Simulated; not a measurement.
# IrRb2F6, a composed functional: a self-consistent calculation at fixed positions

Program: an electronic-structure code (development build), plane waves with its own PAW datasets. The cell is a slab in vacuum. It was generated, and needn't be a real material.

## Input

Lengths are in Å, energies in eV and positions fractional. Keys for the starting density, mixing and convergence are left out.

```yaml
crystal:
  lattice:
    - [6.053325, 0.0, 0.0]
    - [2.996305, -5.234689, 0.0]
    - [0.0, 0.0, 19.88851878]
  atoms:
    - { symbol: Ir, position: [0.002872, 0.987393, 0.50162172] }
    - { symbol: Rb, position: [0.65008, 0.671393, 0.42738226] }
    - { symbol: Rb, position: [0.321064, 0.325698, 0.57261775] }
    - { symbol: F, position: [0.156821, 0.14851, 0.44978617] }
    - { symbol: F, position: [0.157536, 0.671764, 0.44077288] }
    - { symbol: F, position: [0.690069, 0.157823, 0.44697752] }
    - { symbol: F, position: [0.858027, 0.271675, 0.5467224] }
    - { symbol: F, position: [0.815954, 0.8552, 0.54977251] }
    - { symbol: F, position: [0.31181, 0.852668, 0.55076936] }
kpoints:
  mp_grid: { grid: [4, 4, 1], shift: [0.5, 0.0, 0.0] }
magnetization:
  spin_polarized: false
scf:
  occupations: { method: fermi_dirac, width: 0.0288 }
  lower_state_search: "off"
hamiltonian:
  pseudopotentials: { kind: paw }
  xc:
    exchange: { pbe: { weight: 1.0, kappa: 0.843, mu: 0.1252 } }
    correlation: pbesol
efield:
  axis: 3
  dipole_correction: true
  amplitude: -0.154
basis:
  ecutwfc: 420
```

## Result

- Free energy: -23044.5126 eV per cell, -2560.5014 eV per atom (its zero depends on the PAW datasets)
- Energy extrapolated to zero smearing: -23044.4826 eV per cell
- Valence electrons: 77
- k-points at the start of the run: 8
- Spin: not polarised

Electrons near each atom are the smooth valence density's integral over a sphere (radii in Å: Ir 1.40, Rb 1.40, F 0.96). The spheres may overlap, only waves up to 11 Å⁻¹ are summed, and the values aren't ionic charges.

| Atom | Electrons |
|---|---|
| Ir 1 | 17.01 |
| Rb 2 | 7.43 |
| Rb 3 | 7.43 |
| F 4 | 6.70 |
| F 5 | 6.65 |
| F 6 | 6.68 |
| F 7 | 6.85 |
| F 8 | 6.71 |
| F 9 | 6.73 |

Long-wave Fourier components of the smooth valence density, as its integral over the cell times exp(-iG·r), in electrons:

| h k l | d, Å | Re | Im |
|---|---|---|---|
| 0 0 1 | 19.889 | -72.2 | -0.49 |
| 0 0 2 | 9.944 | 59.1 | 0.76 |
| 0 0 3 | 6.630 | -40.5 | -0.65 |
| 1 0 0 | 5.254 | 16.1 | -0.72 |
| 0 1 0 | 5.235 | 19.0 | 0.06 |
| 1 1 0 | 5.227 | 16.2 | 0.55 |
| 1 0 1 | 5.079 | -14.4 | 0.68 |
| 1 0 -1 | 5.079 | -17.9 | 0.39 |
| 0 1 1 | 5.062 | -16.6 | 1.17 |
| 0 1 -1 | 5.062 | -21.2 | -1.13 |
| 1 1 1 | 5.056 | -17.7 | -1.08 |
| 1 1 -1 | 5.056 | -14.7 | 0.22 |
| 0 0 4 | 4.972 | 20.5 | 0.12 |
| 1 0 2 | 4.645 | 13.6 | -0.32 |

This state isn't known to be the ground state.
